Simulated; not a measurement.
# Nd2Cu2Si2, PBE: a self-consistent calculation at fixed positions

Program: an electronic-structure code (development build), plane waves with its own PAW datasets. The cell is strained, with displaced atoms. It was generated, and needn't be a real material.

## Input

Lengths are in Å, energies in eV and positions fractional. Keys for the starting density, mixing and convergence are left out.

```yaml
crystal:
  lattice:
    - [4.10551, -0.000506, 0.000894]
    - [-2.053193, 3.579083, 0.002449]
    - [0.00166, 0.006212, 7.659761]
  atoms:
    - { symbol: Nd, position: [0.054503, 0.029059, 0.033722] }
    - { symbol: Nd, position: [0.991928, 0.026025, 0.503826] }
    - { symbol: Cu, position: [0.309376, 0.638221, 0.259556] }
    - { symbol: Cu, position: [0.67817, 0.28947, 0.751729] }
    - { symbol: Si, position: [0.346959, 0.668419, 0.754222] }
    - { symbol: Si, position: [0.684481, 0.380235, 0.253714] }
kpoints:
  mp_grid: { grid: [5, 5, 3], shift: [0.0, 0.5, 0.5] }
magnetization:
  spin_polarized: false
scf:
  occupations: { method: fermi_dirac }
  lower_state_search: "off"
hamiltonian:
  pseudopotentials: { kind: paw }
  xc: pbe
basis:
  ecutwfc: 420
```

## Result

- Free energy: -29183.6368 eV per cell, -4863.9395 eV per atom (its zero depends on the PAW datasets)
- Energy extrapolated to zero smearing: -29183.0497 eV per cell
- Valence electrons: 74
- k-points at the start of the run: 38
- Spin: not polarised

Electrons near each atom are the smooth valence density's integral over a sphere (radii in Å: Nd 1.40, Cu 1.40, Si 1.40). The spheres may overlap, only waves up to 11 Å⁻¹ are summed, and the values aren't ionic charges.

| Atom | Electrons |
|---|---|
| Nd 1 | 11.62 |
| Nd 2 | 11.58 |
| Cu 3 | 18.95 |
| Cu 4 | 18.81 |
| Si 5 | 3.50 |
| Si 6 | 3.70 |

Long-wave Fourier components of the smooth valence density, as its integral over the cell times exp(-iG·r), in electrons:

| h k l | d, Å | Re | Im |
|---|---|---|---|
| 0 0 1 | 7.660 | -1.15 | -2.24 |
| 0 0 2 | 3.830 | -19.4 | -1.52 |
| 0 1 0 | 3.579 | -0.35 | -5.68 |
| 1 -1 0 | 3.562 | -5.09 | 4.03 |
| 1 0 0 | 3.561 | 1.25 | -2.58 |
| 0 1 1 | 3.244 | 24.0 | 4.16 |
| 0 1 -1 | 3.240 | -23.3 | -5.97 |
| 1 0 1 | 3.231 | -26.0 | -4.36 |
| 1 -1 -1 | 3.230 | -19.8 | 2.38 |
| 1 -1 1 | 3.229 | 20.2 | -9.33 |
| 1 0 -1 | 3.228 | 25.3 | 0.81 |
| 0 1 2 | 2.617 | 21.5 | -2.54 |
| 0 1 -2 | 2.613 | 24.2 | 4.59 |
| 1 0 2 | 2.609 | 21.8 | -4.12 |

This state isn't known to be the ground state.
